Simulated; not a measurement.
# O8Mn2W2, PBE: a self-consistent calculation at fixed positions

Program: an electronic-structure code (development build), plane waves with its own PAW datasets. The cell is strained, with displaced atoms. It was generated, and needn't be a real material.

## Input

Lengths are in Å, energies in eV and positions fractional. Keys for the starting density, mixing and convergence are left out.

```yaml
crystal:
  lattice:
    - [4.805733, -0.028106, 0.021273]
    - [-0.033587, 6.018685, 0.046708]
    - [0.098037, 0.039852, 5.119335]
  atoms:
    - { symbol: O, position: [0.252599, 0.407415, 0.137941] }
    - { symbol: O, position: [0.739779, 0.390552, 0.363092] }
    - { symbol: O, position: [0.714687, 0.609586, 0.858703] }
    - { symbol: O, position: [0.251311, 0.630307, 0.609969] }
    - { symbol: O, position: [0.189929, 0.110775, 0.571841] }
    - { symbol: O, position: [0.773172, 0.09041, 0.922677] }
    - { symbol: O, position: [0.809783, 0.917699, 0.417577] }
    - { symbol: O, position: [0.216679, 0.934286, 0.044493] }
    - { symbol: Mn, position: [0.477094, 0.685482, 0.273654], spin: 4.5 }
    - { symbol: Mn, position: [0.506624, 0.345319, 0.707523], spin: -4.5 }
    - { symbol: W, position: [0.981671, 0.155854, 0.237972], spin: 1.0 }
    - { symbol: W, position: [0.994288, 0.82179, 0.726038], spin: -1.0 }
kpoints:
  mp_grid: { grid: [4, 3, 4], shift: [0.5, 0.0, 0.0] }
magnetization:
  spin_polarized: true
scf:
  occupations: { method: fermi_dirac, width: 0.0198 }
hamiltonian:
  pseudopotentials: { kind: paw }
  xc: pbe
basis:
  ecutwfc: 420
```

## Result

- Free energy: -33107.9458 eV per cell, -2758.9955 eV per atom (its zero depends on the PAW datasets)
- Energy extrapolated to zero smearing: -33107.9458 eV per cell
- Valence electrons: 106
- k-points at the start of the run: 24
- Spin: collinear
- Total spin moment of the cell: about 0.0 μB

Electrons near each atom are the smooth valence density's integral over a sphere (radii in Å: O 0.95, Mn 1.40, W 1.40). The spheres may overlap, only waves up to 11 Å⁻¹ are summed, and the values aren't ionic charges. The spin moments are the program's own, from other spheres that don't overlap.

| Atom | Electrons | Spin moment, μB |
|---|---|---|
| O 1 | 5.60 | 0.01 |
| O 2 | 5.67 | 0.01 |
| O 3 | 5.65 | 0.02 |
| O 4 | 5.79 | -0.01 |
| O 5 | 5.72 | -0.01 |
| O 6 | 5.70 | 0.00 |
| O 7 | 5.88 | 0.00 |
| O 8 | 5.70 | 0.00 |
| Mn 9 | 14.03 | 3.90 |
| Mn 10 | 14.07 | -3.87 |
| W 11 | 13.07 | -0.02 |
| W 12 | 13.07 | -0.02 |

Long-wave Fourier components of the smooth valence density, as its integral over the cell times exp(-iG·r), in electrons:

| h k l | d, Å | Re | Im |
|---|---|---|---|
| 0 1 0 | 6.018 | 0.36 | 1.32 |
| 0 0 1 | 5.118 | -6.31 | -0.30 |
| 1 0 0 | 4.804 | -0.28 | 0.14 |
| 0 1 1 | 3.929 | 2.57 | -2.67 |
| 0 1 -1 | 3.869 | 3.62 | 0.60 |
| 1 -1 0 | 3.776 | 22.6 | 2.23 |
| 1 1 0 | 3.733 | 28.0 | 0.11 |
| 1 0 1 | 3.545 | 0.46 | -0.04 |
| 1 0 -1 | 3.462 | 3.24 | 0.83 |
| 1 1 1 | 3.057 | -28.7 | -3.86 |
| 1 -1 1 | 3.051 | 27.4 | 4.67 |
| 1 -1 -1 | 3.026 | -33.4 | -0.93 |
| 0 2 0 | 3.009 | -6.69 | -0.53 |
| 1 1 -1 | 2.977 | 22.2 | -2.21 |

This state isn't known to be the ground state.
